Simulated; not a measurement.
# NbKO3, r2SCAN with spin-orbit coupling: a self-consistent calculation at fixed positions

Program: an electronic-structure code (development build), plane waves with its own PAW datasets. The cell matches entry 2310011 of the Crystallography Open Database, at 1.006 times its volume per atom.

## Input

Lengths are in Å, energies in eV and positions fractional. Keys for the starting density, mixing and convergence are left out.

```yaml
crystal:
  lattice:
    - [-2.8539, 0.0, 2.865421]
    - [0.0, -3.978527, 0.0]
    - [2.8539, 0.0, 2.865421]
  atoms:
    - { symbol: Nb, position: [0.0, 0.0, 0.0], spin: 1, spin_axis: [0.70568, 0.0, 0.70853] }
    - { symbol: K, position: [0.517, 0.5, 0.517] }
    - { symbol: O, position: [0.021, 0.5, 0.021] }
    - { symbol: O, position: [0.031, 0.0, 0.539] }
    - { symbol: O, position: [0.539, 0.0, 0.031] }
kpoints:
  mp_grid: { grid: [5, 5, 5], shift: [0.0, 0.0, 0.0] }
magnetization:
  noncollinear: true
  spin_orbit: true
scf:
  occupations: { method: fermi_dirac, width: 0.0184 }
hamiltonian:
  pseudopotentials: { kind: paw_fr }
  xc: r2scan
basis:
  ecutwfc: 500
```

## Result

- Free energy: -7811.9593 eV per cell, -1562.3919 eV per atom (its zero depends on the PAW datasets)
- Energy extrapolated to zero smearing: -7811.9593 eV per cell
- Valence electrons: 40
- k-points at the start of the run: 65
- Spin: spinor wavefunctions, with every site's spin moment under 0.01 μB

Electrons near each atom are the smooth valence density's integral over a sphere (radii in Å: Nb 1.40, K 1.40, O 0.95). The spheres may overlap, only waves up to 11 Å⁻¹ are summed, and the values aren't ionic charges.

| Atom | Electrons |
|---|---|
| Nb 1 | 12.02 |
| K 2 | 7.92 |
| O 3 | 5.79 |
| O 4 | 5.79 |
| O 5 | 5.79 |

Long-wave Fourier components of the smooth valence density, as its integral over the cell times exp(-iG·r), in electrons:

| h k l | d, Å | Re | Im |
|---|---|---|---|
| 0 0 1 | 4.044 | 7.46 | 0.28 |
| 1 0 0 | 4.044 | 7.46 | 0.28 |
| 0 1 0 | 3.978 | 7.32 | 0.00 |
| 1 0 1 | 2.865 | 7.29 | 1.66 |
| 1 0 -1 | 2.854 | 6.66 | 0.00 |
| 0 1 1 | 2.836 | 6.65 | 0.32 |
| 0 1 -1 | 2.836 | 6.65 | -0.32 |
| 1 1 0 | 2.836 | 6.65 | 0.32 |
| 1 -1 0 | 2.836 | 6.65 | 0.32 |
| 1 1 1 | 2.325 | -9.05 | 4.94 |
| 1 -1 1 | 2.325 | -9.05 | 4.94 |
| 1 1 -1 | 2.319 | -9.94 | 0.00 |
| 1 -1 -1 | 2.319 | -9.94 | 0.00 |
| 0 0 2 | 2.022 | 15.3 | -4.13 |

This state isn't known to be the ground state.
